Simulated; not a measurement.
# Hg4Br4S4Cu4, a composed functional: a self-consistent calculation at fixed positions

Program: an electronic-structure code (development build), plane waves with its own PAW datasets. The cell is strained, with displaced atoms. It was generated, and needn't be a real material.

## Input

Lengths are in Å, energies in eV and positions fractional. Keys for the starting density, mixing and convergence are left out.

```yaml
crystal:
  lattice:
    - [9.611891, 0.019901, 0.117931]
    - [0.01826, 8.757857, -0.087098]
    - [0.048756, -0.039244, 4.078933]
  atoms:
    - { symbol: Hg, position: [0.248499, 0.232146, 0.505574] }
    - { symbol: Hg, position: [0.750883, 0.779961, 0.500376] }
    - { symbol: Br, position: [0.249258, 0.976858, 0.981264] }
    - { symbol: Br, position: [0.747989, 0.02148, 0.999122] }
    - { symbol: Hg, position: [0.505703, 0.500286, 0.494669] }
    - { symbol: Hg, position: [0.008605, 0.504593, 0.50186] }
    - { symbol: S, position: [0.487943, 0.238904, 0.516094] }
    - { symbol: S, position: [0.517399, 0.757008, 0.486013] }
    - { symbol: S, position: [0.984756, 0.763961, 0.485811] }
    - { symbol: S, position: [0.008745, 0.236829, 0.517947] }
    - { symbol: Br, position: [0.247168, 0.537465, 0.995432] }
    - { symbol: Br, position: [0.753897, 0.463548, 0.992678] }
    - { symbol: Cu, position: [0.579985, 0.218184, 0.013123] }
    - { symbol: Cu, position: [0.425102, 0.792073, 0.009885] }
    - { symbol: Cu, position: [0.069148, 0.789555, 0.992063] }
    - { symbol: Cu, position: [0.929571, 0.2051, 0.010086] }
kpoints:
  mp_grid: { grid: [2, 2, 5], shift: [0.0, 0.0, 0.0] }
magnetization:
  spin_polarized: false
scf:
  occupations: { method: fermi_dirac }
  lower_state_search: "off"
hamiltonian:
  pseudopotentials: { kind: paw }
  xc: { exchange: b88, correlation: pbe }
basis:
  ecutwfc: 420
```

## Result

- Free energy: -96761.5049 eV per cell, -6047.5941 eV per atom (its zero depends on the PAW datasets)
- Energy extrapolated to zero smearing: -96761.5047 eV per cell
- Valence electrons: 208
- k-points at the start of the run: 12
- Spin: not polarised

Electrons near each atom are the smooth valence density's integral over a sphere (radii in Å: Hg 1.40, Br 1.40, S 1.32, Cu 1.40). The spheres may overlap, only waves up to 11 Å⁻¹ are summed, and the values aren't ionic charges.

| Atom | Electrons |
|---|---|
| Hg 1 | 18.76 |
| Hg 2 | 18.84 |
| Br 3 | 6.21 |
| Br 4 | 6.22 |
| Hg 5 | 18.80 |
| Hg 6 | 18.74 |
| S 7 | 5.66 |
| S 8 | 5.74 |
| S 9 | 5.76 |
| S 10 | 5.67 |
| Br 11 | 6.08 |
| Br 12 | 6.10 |
| Cu 13 | 18.71 |
| Cu 14 | 18.68 |
| Cu 15 | 18.73 |
| Cu 16 | 18.75 |

Long-wave Fourier components of the smooth valence density, as its integral over the cell times exp(-iG·r), in electrons:

| h k l | d, Å | Re | Im |
|---|---|---|---|
| 1 0 0 | 9.610 | 1.30 | 0.71 |
| 0 1 0 | 8.757 | -12.1 | 0.36 |
| 1 1 0 | 6.487 | -0.51 | 2.10 |
| 1 -1 0 | 6.458 | 3.01 | 0.93 |
| 2 0 0 | 4.805 | 37.7 | -3.52 |
| 0 2 0 | 4.378 | -55.4 | 2.15 |
| 2 1 0 | 4.220 | -26.7 | 5.22 |
| 2 -1 0 | 4.204 | -22.4 | 2.26 |
| 0 0 1 | 4.077 | 6.28 | -1.35 |
| 1 2 0 | 3.991 | 3.37 | -3.66 |
| 1 -2 0 | 3.978 | -3.00 | 2.58 |
| 1 0 1 | 3.787 | 2.56 | 3.14 |
| 0 1 -1 | 3.724 | 39.5 | -0.28 |
| 1 0 -1 | 3.721 | -1.30 | -1.96 |

This state isn't known to be the ground state.
